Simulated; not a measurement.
# Cr4O6, a composed functional: a self-consistent calculation at fixed positions

Program: an electronic-structure code (development build), plane waves with its own PAW datasets. The cell is strained, with displaced atoms. It was generated, and needn't be a real material.

## Input

Lengths are in Å, energies in eV and positions fractional. Keys for the starting density, mixing and convergence are left out.

```yaml
crystal:
  lattice:
    - [5.39797251, 0.02154127, -0.0071727]
    - [3.11379143, 4.41513859, -0.00499354]
    - [3.09710645, 1.61637446, 4.12111059]
  atoms:
    - { symbol: Cr, position: [0.09004477, 0.11354712, 0.0980958] }
    - { symbol: Cr, position: [0.3985869, 0.40789867, 0.40542673] }
    - { symbol: Cr, position: [0.89252747, 0.90561266, 0.89374698] }
    - { symbol: Cr, position: [0.60221233, 0.5830344, 0.59255435] }
    - { symbol: O, position: [0.70505775, 0.80689148, 0.24494728] }
    - { symbol: O, position: [0.26418077, 0.70900137, 0.78500801] }
    - { symbol: O, position: [0.80475065, 0.23766415, 0.70488701] }
    - { symbol: O, position: [0.28392601, 0.19693568, 0.75829769] }
    - { symbol: O, position: [0.72185344, 0.32224707, 0.22253224] }
    - { symbol: O, position: [0.2115038, 0.73280243, 0.321518] }
kpoints:
  mp_grid: { grid: [3, 3, 3], shift: [0, 0, 0] }
magnetization:
  spin_polarized: false
scf:
  occupations: { method: fermi_dirac }
hamiltonian:
  pseudopotentials: { kind: paw }
  xc:
    exchange: pbe
    correlation: pbe
    exx: { coeff: 0.282, omega: 0.256 }
basis:
  ecutwfc: 420
```

## Result

The hybrid ran on the mesh above. Its free energy and density were then corrected to a 5×5×4 mesh, by adding the change that a PBE run showed between the two meshes.

- Free energy: -16878.1665 eV per cell, -1687.8166 eV per atom (its zero depends on the PAW datasets)
- Valence electrons: 92
- k-points at the start of the run: 14
- Spin: not polarised

Electrons near each atom are the smooth valence density's integral over a sphere (radii in Å: Cr 1.40, O 0.95). The spheres may overlap, only waves up to 11 Å⁻¹ are summed, and the values aren't ionic charges.

| Atom | Electrons |
|---|---|
| Cr 1 | 17.73 |
| Cr 2 | 19.86 |
| Cr 3 | 18.76 |
| Cr 4 | 18.80 |
| O 5 | 6.46 |
| O 6 | 6.47 |
| O 7 | 6.77 |
| O 8 | 6.54 |
| O 9 | 6.73 |
| O 10 | 6.62 |

Long-wave Fourier components of the smooth valence density, as its integral over the cell times exp(-iG·r), in electrons:

| h k l | d, Å | Re | Im |
|---|---|---|---|
| 1 1 1 | 4.574 | -3.28 | 0.05 |
| 0 0 1 | 4.125 | -1.88 | 0.62 |
| 0 1 0 | 4.104 | -1.53 | -1.24 |
| 1 0 0 | 4.103 | -0.69 | 0.71 |
| 1 1 0 | 3.665 | 23.2 | -0.17 |
| 0 1 1 | 3.643 | 23.6 | 1.14 |
| 1 0 1 | 3.638 | 22.5 | 2.29 |
| 1 1 2 | 2.686 | -33.9 | 0.60 |
| 1 2 1 | 2.684 | -33.2 | 1.65 |
| 2 1 1 | 2.682 | -34.9 | -1.36 |
| 1 0 -1 | 2.494 | 23.9 | -0.33 |
| 0 1 -1 | 2.493 | 25.4 | -2.82 |
| 1 -1 0 | 2.476 | 25.1 | 1.80 |
| 2 2 1 | 2.320 | -1.36 | 0.83 |

This state isn't known to be the ground state.
